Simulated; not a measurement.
# ReO6MgSr2, PBE: a self-consistent calculation at fixed positions

Program: an electronic-structure code (development build), plane waves with its own PAW datasets. The cell matches entry 1532707 of the Crystallography Open Database, at 1.016 times its volume per atom.

## Input

Lengths are in Å, energies in eV and positions fractional. Keys for the starting density, mixing and convergence are left out.

```yaml
crystal:
  lattice:
    - [0.0, 5.600173, 0.0]
    - [5.600173, 0.0, 0.0]
    - [2.800086, 2.800086, -3.982487]
  atoms:
    - { symbol: Re, position: [0.0, 0.0, 0.0] }
    - { symbol: O, position: [0.2466, 0.2466, 0.0] }
    - { symbol: O, position: [0.2466, 0.7534, 0.0] }
    - { symbol: O, position: [0.7534, 0.7534, 0.0] }
    - { symbol: O, position: [0.7534, 0.2466, 0.0] }
    - { symbol: Mg, position: [0.5, 0.5, 0.0] }
    - { symbol: O, position: [0.2471, 0.2471, 0.5058] }
    - { symbol: O, position: [0.7529, 0.7529, 0.4942] }
    - { symbol: Sr, position: [0.75, 0.25, 0.5] }
    - { symbol: Sr, position: [0.25, 0.75, 0.5] }
kpoints:
  mp_grid: { grid: [4, 4, 5], shift: [0.0, 0.0, 0.5] }
magnetization:
  spin_polarized: false
scf:
  occupations: { method: fermi_dirac, width: 0.121 }
  lower_state_search: "off"
hamiltonian:
  pseudopotentials: { kind: paw }
  xc: pbe
basis:
  ecutwfc: 420
```

## Result

- Free energy: -23294.6998 eV per cell, -2329.4700 eV per atom (its zero depends on the PAW datasets)
- Energy extrapolated to zero smearing: -23294.5999 eV per cell
- Valence electrons: 81
- k-points at the start of the run: 27
- Spin: not polarised

Electrons near each atom are the smooth valence density's integral over a sphere (radii in Å: Re 1.40, O 0.95, Mg 1.40, Sr 1.40). The spheres may overlap, only waves up to 11 Å⁻¹ are summed, and the values aren't ionic charges.

| Atom | Electrons |
|---|---|
| Re 1 | 14.39 |
| O 2 | 5.73 |
| O 3 | 5.73 |
| O 4 | 5.73 |
| O 5 | 5.73 |
| Mg 6 | 10.08 |
| O 7 | 5.72 |
| O 8 | 5.72 |
| Sr 9 | 8.02 |
| Sr 10 | 8.02 |

Long-wave Fourier components of the smooth valence density, as the integral over the cell of the density times exp(-iG·r), in electrons:

| h k l | d, Å | Re | Im |
|---|---|---|---|
| 0 1 1 | 4.581 | 3.36 | 0.00 |
| 0 1 0 | 4.581 | 3.36 | 0.00 |
| 1 0 0 | 4.581 | 3.36 | 0.00 |
| 1 0 1 | 4.581 | 3.36 | 0.00 |
| 0 0 1 | 3.982 | 16.2 | 0.00 |
| 1 1 1 | 3.960 | 16.2 | 0.00 |
| 1 -1 0 | 3.960 | 16.2 | 0.00 |
| 1 1 0 | 2.808 | 14.2 | 0.00 |
| 1 -1 -1 | 2.808 | 14.2 | 0.00 |
| 1 1 2 | 2.808 | 14.2 | 0.00 |
| 1 -1 1 | 2.808 | 14.2 | 0.00 |
| 0 2 1 | 2.800 | 14.2 | 0.00 |
| 2 0 1 | 2.800 | 14.2 | 0.00 |
| 0 1 2 | 2.399 | -0.40 | 0.00 |

This state isn't known to be the ground state.
